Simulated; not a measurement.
# Ba2Zn2S2O2, r2SCAN: a self-consistent calculation at fixed positions

Program: an electronic-structure code (development build), plane waves with its own PAW datasets. The cell is disordered. It was generated, and needn't be a real material.

## Input

Lengths are in Å, energies in eV and positions fractional. Keys for the starting density, mixing and convergence are left out.

```yaml
crystal:
  lattice:
    - [5.176491, 0.695337, -0.684598]
    - [0.355862, 5.615748, 0.21611]
    - [-0.205623, -0.500665, 6.118372]
  atoms:
    - { symbol: Ba, position: [0.391239, 0.875303, 0.952729] }
    - { symbol: Ba, position: [0.873105, 0.611448, 0.571418] }
    - { symbol: Zn, position: [0.321964, 0.425081, 0.275187] }
    - { symbol: Zn, position: [0.848722, 0.421658, 0.074448] }
    - { symbol: S, position: [0.71094, 0.174644, 0.748523] }
    - { symbol: S, position: [0.7239, 0.116309, 0.366593] }
    - { symbol: O, position: [0.936582, 0.800974, 0.101139] }
    - { symbol: O, position: [0.089194, 0.102951, 0.264992] }
kpoints:
  mp_grid: { grid: [4, 3, 3], shift: [0.0, 0.0, 0.5] }
magnetization:
  spin_polarized: false
scf:
  occupations: { method: fermi_dirac }
  lower_state_search: "off"
hamiltonian:
  pseudopotentials: { kind: paw }
  xc: r2scan
basis:
  ecutwfc: 500
```

## Result

- Free energy: -21528.8573 eV per cell, -2691.1072 eV per atom (its zero depends on the PAW datasets)
- Energy extrapolated to zero smearing: -21528.8208 eV per cell
- Valence electrons: 68
- k-points at the start of the run: 19
- Spin: not polarised

Electrons near each atom are the smooth valence density's integral over a sphere (radii in Å: Ba 1.40, Zn 1.40, S 1.32, O 0.95). The spheres may overlap, only waves up to 11 Å⁻¹ are summed, and the values aren't ionic charges.

| Atom | Electrons |
|---|---|
| Ba 1 | 7.38 |
| Ba 2 | 7.39 |
| Zn 3 | 11.14 |
| Zn 4 | 11.20 |
| S 5 | 5.33 |
| S 6 | 5.28 |
| O 7 | 5.45 |
| O 8 | 5.46 |

Long-wave Fourier components of the smooth valence density, as the integral over the cell of the density times exp(-iG·r), in electrons:

| h k l | d, Å | Re | Im |
|---|---|---|---|
| 0 0 1 | 6.049 | 9.07 | -18.1 |
| 0 1 0 | 5.529 | -7.19 | -5.89 |
| 1 0 0 | 5.100 | 8.82 | 7.82 |
| 1 0 -1 | 4.268 | 10.7 | 6.62 |
| 1 1 0 | 4.148 | -0.77 | 0.52 |
| 0 1 -1 | 4.108 | 7.47 | -3.10 |
| 0 1 1 | 4.055 | -7.34 | 9.60 |
| 1 1 -1 | 3.681 | -3.82 | -9.45 |
| 1 0 1 | 3.612 | -5.11 | -3.39 |
| 1 -1 0 | 3.446 | -3.05 | -3.07 |
| 1 1 1 | 3.209 | 4.85 | -11.2 |
| 1 -1 -1 | 3.140 | -11.7 | 7.30 |
| 0 0 2 | 3.025 | -3.94 | -5.62 |
| 1 -1 1 | 2.867 | -3.72 | -15.7 |

This state isn't known to be the ground state.
